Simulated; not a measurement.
# Yb, PBE: a self-consistent calculation at fixed positions

Program: an electronic-structure code (development build), plane waves with its own PAW datasets. The cell matches entry 9010997 of the Crystallography Open Database, at 1.037 times its volume per atom.

## Input

Lengths are in Å, energies in eV and positions fractional. Keys for the starting density, mixing and convergence are left out.

```yaml
crystal:
  lattice:
    - [0.0, 2.776681, 2.776681]
    - [2.776681, 0.0, 2.776681]
    - [2.776681, 2.776681, 0.0]
  atoms:
    - { symbol: Yb, position: [0.0, 0.0, 0.0] }
kpoints:
  mp_grid: { grid: [6, 6, 6], shift: [0.0, 0.0, 0.0] }
magnetization:
  spin_polarized: false
scf:
  occupations: { method: fermi_dirac }
  lower_state_search: "off"
hamiltonian:
  pseudopotentials: { kind: paw }
  xc: pbe
basis:
  ecutwfc: 420
```

## Result

- Free energy: -13794.9835 eV per cell, -13794.9835 eV per atom (its zero depends on the PAW datasets)
- Energy extrapolated to zero smearing: -13794.9325 eV per cell
- Valence electrons: 24
- k-points at the start of the run: 16
- Spin: not polarised

Electrons near each atom are the smooth valence density's integral over a sphere (radii in Å: Yb 1.40). The spheres may overlap, only waves up to 11 Å⁻¹ are summed, and the values aren't ionic charges.

| Atom | Electrons |
|---|---|
| Yb 1 | 21.92 |

Long-wave Fourier components of the smooth valence density, as its integral over the cell times exp(-iG·r), in electrons:

| h k l | d, Å | Re | Im |
|---|---|---|---|
| 0 1 0 | 3.206 | 17.0 | 0.00 |
| 1 0 0 | 3.206 | 17.0 | 0.00 |
| 1 1 1 | 3.206 | 17.0 | 0.00 |
| 0 0 1 | 3.206 | 17.0 | 0.00 |
| 0 1 1 | 2.777 | 15.7 | 0.00 |
| 1 0 1 | 2.777 | 15.7 | 0.00 |
| 1 1 0 | 2.777 | 15.7 | 0.00 |
| 1 2 1 | 1.963 | 11.8 | 0.00 |
| 1 -1 0 | 1.963 | 11.8 | 0.00 |
| 2 1 1 | 1.963 | 11.8 | 0.00 |
| 0 1 -1 | 1.963 | 11.8 | 0.00 |
| 1 0 -1 | 1.963 | 11.8 | 0.00 |
| 1 1 2 | 1.963 | 11.8 | 0.00 |
| 0 2 1 | 1.674 | 9.59 | 0.00 |

This state isn't known to be the ground state.
